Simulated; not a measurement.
# HfPt, PBE: a self-consistent calculation at fixed positions

Program: an electronic-structure code (development build), plane waves with its own PAW datasets. The cell is a known structure type with other elements put in, at an estimated volume. It was generated, and needn't be a real material.

## Input

Lengths are in Å, energies in eV and positions fractional. Keys for the starting density, mixing and convergence are left out.

```yaml
crystal:
  lattice:
    - [0.0, 2.705355, 2.705355]
    - [2.705355, 0.0, 2.705355]
    - [2.705355, 2.705355, 0.0]
  atoms:
    - { symbol: Hf, position: [0.0, 0.0, 0.0] }
    - { symbol: Pt, position: [0.5, 0.5, 0.5] }
kpoints:
  mp_grid: { grid: [6, 6, 6], shift: [0.0, 0.0, 0.0] }
magnetization:
  spin_polarized: false
scf:
  occupations: { method: gaussian, width: 0.0331 }
  lower_state_search: "off"
hamiltonian:
  pseudopotentials: { kind: paw }
  xc: pbe
basis:
  ecutwfc: 420
```

## Result

- Free energy: -28245.9178 eV per cell, -14122.9589 eV per atom (its zero depends on the PAW datasets)
- Energy extrapolated to zero smearing: -28245.9169 eV per cell
- Valence electrons: 44
- k-points at the start of the run: 16
- Spin: not polarised

Electrons near each atom are the smooth valence density's integral over a sphere (radii in Å: Hf 1.40, Pt 1.40). The spheres may overlap, only waves up to 11 Å⁻¹ are summed, and the values aren't ionic charges.

| Atom | Electrons |
|---|---|
| Hf 1 | 24.01 |
| Pt 2 | 17.26 |

Long-wave Fourier components of the smooth valence density, as the integral over the cell of the density times exp(-iG·r), in electrons:

| h k l | d, Å | Re | Im |
|---|---|---|---|
| 0 0 1 | 3.124 | 6.51 | 0.00 |
| 0 1 0 | 3.124 | 6.51 | 0.00 |
| 1 0 0 | 3.124 | 6.51 | 0.00 |
| 1 1 1 | 3.124 | 6.51 | 0.00 |
| 0 1 1 | 2.705 | 25.8 | 0.00 |
| 1 0 1 | 2.705 | 25.8 | 0.00 |
| 1 1 0 | 2.705 | 25.8 | 0.00 |
| 0 1 -1 | 1.913 | 17.4 | 0.00 |
| 1 0 -1 | 1.913 | 17.4 | 0.00 |
| 1 1 2 | 1.913 | 17.4 | 0.00 |
| 1 2 1 | 1.913 | 17.4 | 0.00 |
| 1 -1 0 | 1.913 | 17.4 | 0.00 |
| 2 1 1 | 1.913 | 17.4 | 0.00 |
| 0 1 2 | 1.631 | 5.02 | 0.00 |

This state isn't known to be the ground state.
